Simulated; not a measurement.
# ZrNiF6, r2SCAN +U: a self-consistent calculation at fixed positions

Program: an electronic-structure code (development build), plane waves with its own PAW datasets. The cell is a known structure type with other elements put in, at an estimated volume. It was generated, and needn't be a real material.

## Input

Lengths are in Å, energies in eV and positions fractional. Keys for the starting density, mixing and convergence are left out.

```yaml
crystal:
  lattice:
    - [3.31993392, 1.91676718, 2.08251013]
    - [-3.31993392, 1.91676718, 2.08251013]
    - [0.0, -3.83353336, 2.08251013]
  atoms:
    - { symbol: Zr, position: [0.5, 0.5, 0.5] }
    - { symbol: Ni, position: [0.0, 0.0, 0.0] }
    - { symbol: F, position: [0.276, 0.916, 0.276] }
    - { symbol: F, position: [0.276, 0.276, 0.916] }
    - { symbol: F, position: [0.916, 0.276, 0.276] }
    - { symbol: F, position: [0.724, 0.084, 0.724] }
    - { symbol: F, position: [0.084, 0.724, 0.724] }
    - { symbol: F, position: [0.724, 0.724, 0.084] }
kpoints:
  mp_grid: { grid: [4, 4, 4], shift: [0.5, 0.5, 0.5] }
magnetization:
  spin_polarized: true
scf:
  occupations: { method: fermi_dirac }
hamiltonian:
  pseudopotentials: { kind: paw }
  xc: r2scan
  hubbard:
    projectors: all-electron-ortho-atomic
    sites: [{ species: Ni, l: d, u_eff: 5.1 }]
basis:
  ecutwfc: 500
```

## Result

- Free energy: -14898.7395 eV per cell, -1862.3424 eV per atom (its zero depends on the PAW datasets)
- Energy extrapolated to zero smearing: -14898.7333 eV per cell
- Valence electrons: 72
- k-points at the start of the run: 10
- Spin: collinear
- Total spin moment of the cell: about 2.0 μB

Electrons near each atom are the smooth valence density's integral over a sphere (radii in Å: Zr 1.40, Ni 1.38, F 0.96). The spheres may overlap, only waves up to 11 Å⁻¹ are summed, and the values aren't ionic charges. The spin moments are the program's own, from other spheres that don't overlap.

| Atom | Electrons | Spin moment, μB |
|---|---|---|
| Zr 1 | 9.23 | 0.18 |
| Ni 2 | 21.99 | 1.49 |
| F 3 | 6.86 | 0.02 |
| F 4 | 6.86 | 0.02 |
| F 5 | 6.86 | 0.02 |
| F 6 | 6.86 | 0.02 |
| F 7 | 6.86 | 0.02 |
| F 8 | 6.86 | 0.02 |

Eigenvalues of the Hubbard occupation matrices (spin up; spin down):

- Ni 2 3d: 0.94 0.94 0.99 0.99 0.99; 0.17 0.17 0.99 0.99 0.99

Long-wave Fourier components of the smooth valence density, as its integral over the cell times exp(-iG·r), in electrons:

| h k l | d, Å | Re | Im |
|---|---|---|---|
| 0 1 0 | 4.231 | 14.3 | 0.00 |
| 0 0 1 | 4.231 | 14.3 | 0.00 |
| 1 0 0 | 4.231 | 14.3 | 0.00 |
| 0 1 -1 | 3.320 | 17.0 | 0.00 |
| 1 -1 0 | 3.320 | 17.0 | 0.00 |
| 1 0 -1 | 3.320 | 17.0 | 0.00 |
| 0 1 1 | 2.745 | 15.5 | 0.00 |
| 1 0 1 | 2.745 | 15.5 | 0.00 |
| 1 1 0 | 2.745 | 15.5 | 0.00 |
| 1 1 -1 | 2.612 | 18.6 | 0.00 |
| 1 -1 1 | 2.612 | 18.6 | 0.00 |
| 1 -1 -1 | 2.612 | 18.6 | 0.00 |
| 0 2 0 | 2.115 | 2.67 | 0.00 |
| 0 0 2 | 2.115 | 2.67 | 0.00 |

This state isn't known to be the ground state.
